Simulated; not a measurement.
# IrEr2In8, r2SCAN: a self-consistent calculation at fixed positions

Program: an electronic-structure code (development build), plane waves with its own PAW datasets. The cell is a known structure type with other elements put in, at an estimated volume. It was generated, and needn't be a real material.

## Input

Lengths are in Å, energies in eV and positions fractional. Keys for the starting density, mixing and convergence are left out.

```yaml
crystal:
  lattice:
    - [4.651218, 0.0, 0.0]
    - [0.0, 4.651218, 0.0]
    - [0.0, 0.0, 12.168678]
  atoms:
    - { symbol: Ir, position: [0.0, 0.0, 0.5] }
    - { symbol: Er, position: [0.0, 0.0, 0.80526] }
    - { symbol: Er, position: [0.0, 0.0, 0.19474] }
    - { symbol: In, position: [0.5, 0.0, 0.0] }
    - { symbol: In, position: [0.0, 0.5, 0.0] }
    - { symbol: In, position: [0.0, 0.5, 0.61836] }
    - { symbol: In, position: [0.5, 0.0, 0.61836] }
    - { symbol: In, position: [0.0, 0.5, 0.38164] }
    - { symbol: In, position: [0.5, 0.0, 0.38164] }
    - { symbol: In, position: [0.5, 0.5, 0.80366] }
    - { symbol: In, position: [0.5, 0.5, 0.19634] }
kpoints:
  mp_grid: { grid: [4, 4, 2], shift: [0.0, 0.0, 0.0] }
magnetization:
  spin_polarized: false
scf:
  occupations: { method: fermi_dirac }
  lower_state_search: standard
hamiltonian:
  pseudopotentials: { kind: paw }
  xc: r2scan
basis:
  ecutwfc: 500
```

## Result

- Free energy: -81041.9790 eV per cell, -7367.4526 eV per atom (its zero depends on the PAW datasets)
- Energy extrapolated to zero smearing: -81041.5814 eV per cell
- Valence electrons: 165
- k-points at the start of the run: 20 (the crystal's symmetry wasn't imposed)
- Spin: not polarised

Electrons near each atom are the smooth valence density's integral over a sphere (radii in Å: Ir 1.40, Er 1.40, In 1.40). The spheres may overlap, only waves up to 11 Å⁻¹ are summed, and the values aren't ionic charges.

| Atom | Electrons |
|---|---|
| Ir 1 | 16.10 |
| Er 2 | 19.97 |
| Er 3 | 19.97 |
| In 4 | 11.44 |
| In 5 | 11.43 |
| In 6 | 11.55 |
| In 7 | 11.55 |
| In 8 | 11.55 |
| In 9 | 11.55 |
| In 10 | 11.46 |
| In 11 | 11.46 |

Long-wave Fourier components of the smooth valence density, as its integral over the cell times exp(-iG·r), in electrons:

| h k l | d, Å | Re | Im |
|---|---|---|---|
| 0 0 1 | 12.169 | -5.46 | 0.00 |
| 0 0 2 | 6.084 | -6.45 | 0.00 |
| 0 1 0 | 4.651 | 29.5 | 0.00 |
| 1 0 0 | 4.651 | 29.5 | 0.00 |
| 0 1 1 | 4.345 | -7.73 | 0.00 |
| 0 1 -1 | 4.345 | -7.73 | 0.00 |
| 1 0 1 | 4.345 | -7.73 | 0.00 |
| 1 0 -1 | 4.345 | -7.73 | 0.00 |
| 0 0 3 | 4.056 | -16.2 | 0.00 |
| 0 1 2 | 3.695 | 0.79 | 0.00 |
| 0 1 -2 | 3.695 | 0.79 | 0.00 |
| 1 0 2 | 3.695 | 0.79 | 0.00 |
| 1 0 -2 | 3.695 | 0.79 | 0.00 |
| 1 1 0 | 3.289 | 8.79 | 0.00 |

This state isn't known to be the ground state.
